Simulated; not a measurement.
# Cl2Mn4O8, PBE: a self-consistent calculation at fixed positions

Program: an electronic-structure code (development build), plane waves with its own PAW datasets. The cell is a known structure type with other elements put in, at an estimated volume. It was generated, and needn't be a real material.

## Input

Lengths are in Å, energies in eV and positions fractional. Keys for the starting density, mixing and convergence are left out.

```yaml
crystal:
  lattice:
    - [0.0, 4.16739428, 4.16739428]
    - [4.16739428, 0.0, 4.16739428]
    - [4.16739428, 4.16739428, 0.0]
  atoms:
    - { symbol: Cl, position: [0.125, 0.125, 0.125] }
    - { symbol: Cl, position: [0.875, 0.875, 0.875] }
    - { symbol: Mn, position: [0.5, 0.5, 0.5], spin: 4.5 }
    - { symbol: Mn, position: [0.0, 0.5, 0.5], spin: 4.5 }
    - { symbol: Mn, position: [0.5, 0.5, 0.0], spin: 4.5 }
    - { symbol: Mn, position: [0.5, 0.0, 0.5], spin: 4.5 }
    - { symbol: O, position: [0.2441, 0.2441, 0.2441] }
    - { symbol: O, position: [0.2323, 0.7559, 0.7559] }
    - { symbol: O, position: [0.2441, 0.2441, 0.7677] }
    - { symbol: O, position: [0.7559, 0.2323, 0.7559] }
    - { symbol: O, position: [0.7677, 0.2441, 0.2441] }
    - { symbol: O, position: [0.7559, 0.7559, 0.7559] }
    - { symbol: O, position: [0.2441, 0.7677, 0.2441] }
    - { symbol: O, position: [0.7559, 0.7559, 0.2323] }
kpoints:
  mp_grid: { grid: [4, 4, 4], shift: [0.0, 0.0, 0.0] }
magnetization:
  spin_polarized: true
scf:
  occupations: { method: fermi_dirac }
hamiltonian:
  pseudopotentials: { kind: paw }
  xc: pbe
total_charge: -1
basis:
  ecutwfc: 420
```

## Result

- Free energy: -22261.3969 eV per cell, -1590.0998 eV per atom (its zero depends on the PAW datasets)
- Energy extrapolated to zero smearing: -22261.2962 eV per cell
- Valence electrons: 123
- k-points at the start of the run: 8
- Spin: collinear
- Total spin moment of the cell: about 16.0 μB

Electrons near each atom are the smooth valence density's integral over a sphere (radii in Å: Cl 1.28, Mn 1.40, O 0.95). The spheres may overlap, only waves up to 11 Å⁻¹ are summed, and the values aren't ionic charges. The spin moments are the program's own, from other spheres that don't overlap.

| Atom | Electrons | Spin moment, μB |
|---|---|---|
| Cl 1 | 7.51 | -0.09 |
| Cl 2 | 7.51 | -0.09 |
| Mn 3 | 14.59 | 3.55 |
| Mn 4 | 14.59 | 3.55 |
| Mn 5 | 14.59 | 3.55 |
| Mn 6 | 14.59 | 3.55 |
| O 7 | 5.76 | 0.04 |
| O 8 | 5.76 | 0.04 |
| O 9 | 5.76 | 0.04 |
| O 10 | 5.76 | 0.04 |
| O 11 | 5.76 | 0.04 |
| O 12 | 5.76 | 0.04 |
| O 13 | 5.76 | 0.04 |
| O 14 | 5.76 | 0.04 |

Long-wave Fourier components of the smooth valence density, as its integral over the cell times exp(-iG·r), in electrons:

| h k l | d, Å | Re | Im |
|---|---|---|---|
| 0 0 1 | 4.812 | -15.9 | 0.00 |
| 0 1 0 | 4.812 | -15.9 | 0.00 |
| 1 0 0 | 4.812 | -15.9 | 0.00 |
| 1 1 1 | 4.812 | 15.9 | 0.00 |
| 0 1 -1 | 2.947 | 6.56 | 0.00 |
| 1 0 -1 | 2.947 | 6.56 | 0.00 |
| 1 1 2 | 2.947 | -6.56 | 0.00 |
| 1 2 1 | 2.947 | -6.56 | 0.00 |
| 1 -1 0 | 2.947 | 6.56 | 0.00 |
| 2 1 1 | 2.947 | -6.56 | 0.00 |
| 0 1 2 | 2.513 | -22.4 | 0.00 |
| 0 2 1 | 2.513 | -22.4 | 0.00 |
| 1 0 2 | 2.513 | -22.4 | 0.00 |
| 1 1 -1 | 2.513 | 22.4 | 0.00 |

This state isn't known to be the ground state.
